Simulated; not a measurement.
# Ni6C2, r2SCAN +U: a self-consistent calculation at fixed positions

Program: an electronic-structure code (development build), plane waves with its own PAW datasets. The cell is a known structure type with other elements put in, then strained and with its atoms displaced. It was generated, and needn't be a real material.

## Input

Lengths are in Å, energies in eV and positions fractional. Keys for the starting density, mixing and convergence are left out.

```yaml
crystal:
  lattice:
    - [4.556853, 0.018281, 0.048079]
    - [-2.262595, 3.860293, 0.017564]
    - [0.044927, 0.04489, 4.282493]
  atoms:
    - { symbol: Ni, position: [0.005208, 0.359225, 0.23944] }
    - { symbol: Ni, position: [0.651935, 0.693358, 0.264988] }
    - { symbol: Ni, position: [0.350332, 0.025727, 0.258431] }
    - { symbol: Ni, position: [0.685941, 0.010197, 0.752159] }
    - { symbol: Ni, position: [0.300458, 0.331166, 0.742703] }
    - { symbol: Ni, position: [0.995219, 0.691293, 0.719181] }
    - { symbol: C, position: [0.022882, 0.985661, 0.974811] }
    - { symbol: C, position: [0.312819, 0.640582, 0.511811] }
kpoints:
  mp_grid: { grid: [5, 5, 4], shift: [0.5, 0.5, 0.5] }
magnetization:
  spin_polarized: true
  magnetic_field: 4.79
scf:
  occupations: { method: fermi_dirac }
hamiltonian:
  pseudopotentials: { kind: paw }
  xc: r2scan
  hubbard:
    projectors: all-electron-ortho-atomic
    sites: [{ species: Ni, l: d, u: 2.49, j: 0.85 }]
basis:
  ecutwfc: 500
```

## Result

- Free energy: -35567.8892 eV per cell, -4445.9862 eV per atom (its zero depends on the PAW datasets)
- Energy extrapolated to zero smearing: -35567.8136 eV per cell
- Valence electrons: 116
- k-points at the start of the run: 50
- Spin: collinear, with every site's spin moment under 0.01 μB

Electrons near each atom are the smooth valence density's integral over a sphere (radii in Å: Ni 1.38, C 1.06). The spheres may overlap, only waves up to 11 Å⁻¹ are summed, and the values aren't ionic charges.

| Atom | Electrons |
|---|---|
| Ni 1 | 18.32 |
| Ni 2 | 18.49 |
| Ni 3 | 18.25 |
| Ni 4 | 18.29 |
| Ni 5 | 18.98 |
| Ni 6 | 18.80 |
| C 7 | 4.52 |
| C 8 | 4.61 |

Long-wave Fourier components of the smooth valence density, as the integral over the cell of the density times exp(-iG·r), in electrons:

| h k l | d, Å | Re | Im |
|---|---|---|---|
| 0 0 1 | 4.281 | -4.79 | 0.49 |
| 1 0 0 | 3.939 | 3.68 | -3.44 |
| 1 -1 0 | 3.913 | 3.05 | 6.45 |
| 0 1 0 | 3.869 | 3.36 | 2.44 |
| 1 0 1 | 2.941 | 2.45 | 8.27 |
| 0 1 1 | 2.901 | 4.31 | -2.86 |
| 1 -1 1 | 2.899 | 1.78 | 5.33 |
| 1 -1 -1 | 2.878 | 1.95 | -3.28 |
| 1 0 -1 | 2.858 | 2.70 | -4.36 |
| 0 1 -1 | 2.841 | 3.98 | -7.32 |
| 2 -1 0 | 2.278 | -30.3 | -4.67 |
| 1 1 0 | 2.252 | -35.2 | 4.05 |
| 1 -2 0 | 2.237 | -26.1 | -8.24 |
| 0 0 2 | 2.140 | -62.5 | -2.81 |

This state isn't known to be the ground state.
